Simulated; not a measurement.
# Si2HoBe2, PBE: a self-consistent calculation at fixed positions

Program: an electronic-structure code (development build), plane waves with its own PAW datasets. The cell is a known structure type with other elements put in, then strained and with its atoms displaced. It was generated, and needn't be a real material.

## Input

Lengths are in Å, energies in eV and positions fractional. Keys for the starting density, mixing and convergence are left out.

```yaml
crystal:
  lattice:
    - [-0.008871, 3.636678, -0.003934]
    - [3.625305, -0.008871, -0.025213]
    - [1.842558, 1.819262, -4.893966]
  atoms:
    - { symbol: Si, position: [0.401753, 0.419534, 0.213289] }
    - { symbol: Si, position: [0.613872, 0.619991, 0.777723] }
    - { symbol: Ho, position: [0.015263, 0.995019, 0.99052] }
    - { symbol: Be, position: [0.745733, 0.233377, 0.508337] }
    - { symbol: Be, position: [0.27424, 0.722723, 0.48997] }
kpoints:
  mp_grid: { grid: [5, 5, 4], shift: [0.5, 0.0, 0.5] }
magnetization:
  spin_polarized: false
scf:
  occupations: { method: fermi_dirac }
  lower_state_search: "off"
hamiltonian:
  pseudopotentials: { kind: paw }
  xc: pbe
basis:
  ecutwfc: 420
```

## Result

- Free energy: -12775.1746 eV per cell, -2555.0349 eV per atom (its zero depends on the PAW datasets)
- Energy extrapolated to zero smearing: -12774.8969 eV per cell
- Valence electrons: 33
- k-points at the start of the run: 50
- Spin: not polarised

Electrons near each atom are the smooth valence density's integral over a sphere (radii in Å: Si 1.40, Ho 1.40, Be 1.31). The spheres may overlap, only waves up to 11 Å⁻¹ are summed, and the values aren't ionic charges.

| Atom | Electrons |
|---|---|
| Si 1 | 3.98 |
| Si 2 | 4.01 |
| Ho 3 | 19.34 |
| Be 4 | 2.24 |
| Be 5 | 2.25 |

Long-wave Fourier components of the smooth valence density, as its integral over the cell times exp(-iG·r), in electrons:

| h k l | d, Å | Re | Im |
|---|---|---|---|
| 0 0 1 | 4.879 | 15.9 | 1.06 |
| 0 1 1 | 3.414 | 12.6 | 1.61 |
| 1 0 1 | 3.410 | 12.5 | -0.50 |
| 1 0 0 | 3.405 | 12.1 | -1.29 |
| 0 1 0 | 3.383 | 12.2 | 0.78 |
| 1 -1 0 | 2.574 | 12.5 | -1.23 |
| 1 1 1 | 2.561 | 12.5 | -0.34 |
| 0 0 2 | 2.439 | 11.1 | 1.32 |
| 0 1 2 | 2.438 | 11.8 | 1.65 |
| 1 0 2 | 2.427 | 11.9 | 0.27 |
| 1 0 -1 | 2.422 | 11.8 | -1.81 |
| 0 1 -1 | 2.404 | 11.7 | -0.40 |
| 1 -1 -1 | 2.284 | 11.1 | -2.10 |
| 1 1 2 | 2.278 | 11.3 | 0.63 |

This state isn't known to be the ground state.
